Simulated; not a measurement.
# Mg2Cd6, a composed functional: a self-consistent calculation at fixed positions

Program: an electronic-structure code (development build), plane waves with its own PAW datasets. The cell is strained, with displaced atoms. It was generated, and needn't be a real material.

## Input

Lengths are in Å, energies in eV and positions fractional. Keys for the starting density, mixing and convergence are left out.

```yaml
crystal:
  lattice:
    - [6.273468, 0.011968, -0.010586]
    - [-3.12637, 5.414159, 0.014602]
    - [-0.008568, 0.0087, 5.107957]
  atoms:
    - { symbol: Mg, position: [0.295658, 0.669351, 0.241843] }
    - { symbol: Mg, position: [0.65588, 0.320754, 0.763625] }
    - { symbol: Cd, position: [0.837991, 0.678258, 0.309349] }
    - { symbol: Cd, position: [0.184298, 0.864207, 0.743275] }
    - { symbol: Cd, position: [0.342961, 0.152249, 0.213552] }
    - { symbol: Cd, position: [0.166653, 0.348769, 0.754083] }
    - { symbol: Cd, position: [0.854617, 0.176321, 0.241233] }
    - { symbol: Cd, position: [0.668867, 0.831869, 0.74136] }
kpoints:
  mp_grid: { grid: [4, 4, 4], shift: [0.5, 0.0, 0.0] }
magnetization:
  spin_polarized: false
scf:
  occupations: { method: fermi_dirac }
  lower_state_search: "off"
hamiltonian:
  pseudopotentials: { kind: paw }
  xc:
    exchange: { pbe: { weight: 1.0, kappa: 0.575, mu: 0.2185 } }
    correlation: lyp
basis:
  ecutwfc: 420
```

## Result

- Free energy: -53310.9999 eV per cell, -6663.8750 eV per atom (its zero depends on the PAW datasets)
- Energy extrapolated to zero smearing: -53310.9483 eV per cell
- Valence electrons: 140
- k-points at the start of the run: 32
- Spin: not polarised

Electrons near each atom are the smooth valence density's integral over a sphere (radii in Å: Mg 1.40, Cd 1.40). The spheres may overlap, only waves up to 11 Å⁻¹ are summed, and the values aren't ionic charges.

| Atom | Electrons |
|---|---|
| Mg 1 | 8.88 |
| Mg 2 | 8.87 |
| Cd 3 | 18.80 |
| Cd 4 | 18.83 |
| Cd 5 | 18.81 |
| Cd 6 | 18.79 |
| Cd 7 | 18.78 |
| Cd 8 | 18.78 |

Long-wave Fourier components of the smooth valence density, as its integral over the cell times exp(-iG·r), in electrons:

| h k l | d, Å | Re | Im |
|---|---|---|---|
| 1 0 0 | 5.439 | 10.1 | -2.89 |
| 1 -1 0 | 5.421 | 6.45 | -1.54 |
| 0 1 0 | 5.420 | 12.2 | -0.28 |
| 0 0 1 | 5.108 | -1.45 | 1.58 |
| 1 -1 -1 | 3.726 | 10.4 | -0.67 |
| 1 0 -1 | 3.725 | -16.3 | -2.85 |
| 0 1 1 | 3.724 | -8.36 | -10.5 |
| 1 0 1 | 3.721 | 7.38 | -11.7 |
| 0 1 -1 | 3.711 | 14.9 | -10.3 |
| 1 -1 1 | 3.709 | -15.8 | 4.98 |
| 2 -1 0 | 3.137 | -13.7 | 12.1 |
| 1 1 0 | 3.136 | -14.4 | -1.79 |
| 1 -2 0 | 3.126 | -13.1 | -10.4 |
| 2 0 0 | 2.719 | -43.2 | 1.51 |

This state isn't known to be the ground state.
